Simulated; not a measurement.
# O4As4S4, r2SCAN with spin-orbit coupling: a self-consistent calculation at fixed positions

Program: an electronic-structure code (development build), plane waves with its own PAW datasets. The cell is a known structure type with other elements put in, at an estimated volume. It was generated, and needn't be a real material.

## Input

Lengths are in Å, energies in eV and positions fractional. Keys for the starting density, mixing and convergence are left out.

```yaml
crystal:
  lattice:
    - [-4.668227, 0.0, 3.151421]
    - [0.0, -5.546894, 0.0]
    - [4.668227, 0.0, 3.151421]
  atoms:
    - { symbol: O, position: [0.275, 0.0, 0.275] }
    - { symbol: O, position: [0.725, 0.0, 0.725] }
    - { symbol: O, position: [0.725, 0.5, 0.225] }
    - { symbol: O, position: [0.275, 0.5, 0.775] }
    - { symbol: As, position: [0.853, 0.872, 0.147] }
    - { symbol: As, position: [0.147, 0.128, 0.853] }
    - { symbol: As, position: [0.147, 0.372, 0.353] }
    - { symbol: As, position: [0.853, 0.628, 0.647] }
    - { symbol: S, position: [0.333, 0.868, 0.667] }
    - { symbol: S, position: [0.667, 0.132, 0.333] }
    - { symbol: S, position: [0.667, 0.368, 0.833] }
    - { symbol: S, position: [0.333, 0.632, 0.167] }
kpoints:
  mp_grid: { grid: [4, 3, 4], shift: [0.0, 0.5, 0.0] }
magnetization:
  noncollinear: true
  spin_orbit: true
scf:
  occupations: { method: fermi_dirac }
hamiltonian:
  pseudopotentials: { kind: paw_fr }
  xc: r2scan
basis:
  ecutwfc: 500
```

## Result

- Free energy: -25322.4398 eV per cell, -2110.2033 eV per atom (its zero depends on the PAW datasets)
- Energy extrapolated to zero smearing: -25322.3388 eV per cell
- Valence electrons: 108
- k-points at the start of the run: 20
- Spin: spinor wavefunctions, with every site's spin moment under 0.01 μB

Electrons near each atom are the smooth valence density's integral over a sphere (radii in Å: O 0.95, As 1.40, S 1.32). The spheres may overlap, only waves up to 11 Å⁻¹ are summed, and the values aren't ionic charges.

| Atom | Electrons |
|---|---|
| O 1 | 5.52 |
| O 2 | 5.52 |
| O 3 | 5.52 |
| O 4 | 5.52 |
| As 5 | 13.89 |
| As 6 | 13.89 |
| As 7 | 13.89 |
| As 8 | 13.89 |
| S 9 | 5.27 |
| S 10 | 5.27 |
| S 11 | 5.27 |
| S 12 | 5.27 |

Long-wave Fourier components of the smooth valence density, as its integral over the cell times exp(-iG·r), in electrons:

| h k l | d, Å | Re | Im |
|---|---|---|---|
| 1 0 0 | 5.224 | 18.5 | 0.00 |
| 0 1 1 | 3.803 | 11.1 | 0.00 |
| 0 1 -1 | 3.803 | 11.1 | 0.00 |
| 1 1 0 | 3.803 | -17.0 | 0.00 |
| 1 -1 0 | 3.803 | 17.0 | 0.00 |
| 1 1 -1 | 3.572 | 6.29 | 0.00 |
| 1 -1 -1 | 3.572 | 6.29 | 0.00 |
| 1 0 -2 | 2.791 | -28.9 | 0.00 |
| 0 2 0 | 2.773 | 14.5 | 0.00 |
| 1 1 1 | 2.740 | 15.9 | 0.00 |
| 1 -1 1 | 2.740 | 15.9 | 0.00 |
| 0 0 2 | 2.612 | -28.8 | 0.00 |
| 2 0 0 | 2.612 | -28.9 | 0.00 |
| 1 1 -2 | 2.493 | -9.25 | 0.00 |

This state isn't known to be the ground state.
